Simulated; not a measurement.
# P2Na2H2, a composed functional: a self-consistent calculation at fixed positions

Program: an electronic-structure code (development build), plane waves with its own PAW datasets. The cell is a known structure type with other elements put in, at an estimated volume. It was generated, and needn't be a real material.

## Input

Lengths are in Å, energies in eV and positions fractional. Keys for the starting density, mixing and convergence are left out.

```yaml
crystal:
  lattice:
    - [3.752728, 0.0, 0.0]
    - [0.0, 3.746171, 0.0]
    - [1.503222, 0.0, 6.237997]
  atoms:
    - { symbol: P, position: [0.937, 0.25, 0.227] }
    - { symbol: P, position: [0.063, 0.75, 0.773] }
    - { symbol: Na, position: [0.491, 0.25, 0.829] }
    - { symbol: Na, position: [0.509, 0.75, 0.171] }
    - { symbol: H, position: [0.668, 0.25, 0.386] }
    - { symbol: H, position: [0.332, 0.75, 0.614] }
kpoints:
  mp_grid: { grid: [4, 3, 2], shift: [0, 0, 0] }
magnetization:
  spin_polarized: false
scf:
  occupations: { method: fermi_dirac, width: 0.0706 }
hamiltonian:
  pseudopotentials: { kind: paw }
  xc:
    exchange: hjs_pbesol
    correlation: pbesol
    exx: { coeff: 0.27, omega: 0.276 }
total_charge: 1
basis:
  ecutwfc: 420
```

## Result

The hybrid ran on the mesh above. Its free energy and density were then corrected to a 5×5×3 mesh, by adding the change that a PBEsol run showed between the two meshes.

- Free energy: -4482.4057 eV per cell, -747.0676 eV per atom (its zero depends on the PAW datasets)
- Valence electrons: 29
- k-points at the start of the run: 12
- Spin: not polarised

Electrons near each atom are the smooth valence density's integral over a sphere (radii in Å: P 1.39, Na 1.40, H 0.66). The spheres may overlap, only waves up to 11 Å⁻¹ are summed, and the values aren't ionic charges.

| Atom | Electrons |
|---|---|
| P 1 | 4.45 |
| P 2 | 4.45 |
| Na 3 | 8.44 |
| Na 4 | 8.44 |
| H 5 | 0.86 |
| H 6 | 0.86 |

Long-wave Fourier components of the smooth valence density, as its integral over the cell times exp(-iG·r), in electrons:

| h k l | d, Å | Re | Im |
|---|---|---|---|
| 0 0 1 | 6.238 | 7.58 | 0.00 |
| 1 0 0 | 3.648 | -10.4 | 0.00 |
| 1 0 1 | 3.530 | -2.25 | 0.00 |
| 0 1 1 | 3.212 | 7.21 | 0.00 |
| 0 1 -1 | 3.212 | -7.21 | 0.00 |
| 0 0 2 | 3.119 | -10.8 | 0.00 |
| 1 0 -1 | 2.870 | -7.78 | 0.00 |
| 1 0 2 | 2.704 | 4.46 | 0.00 |
| 1 1 0 | 2.614 | 1.29 | 0.00 |
| 1 -1 0 | 2.614 | -1.29 | 0.00 |
| 1 1 1 | 2.569 | -13.4 | 0.00 |
| 1 -1 1 | 2.569 | 13.4 | 0.00 |
| 0 1 2 | 2.397 | 10.6 | 0.00 |
| 0 1 -2 | 2.397 | -10.6 | 0.00 |

This state isn't known to be the ground state.
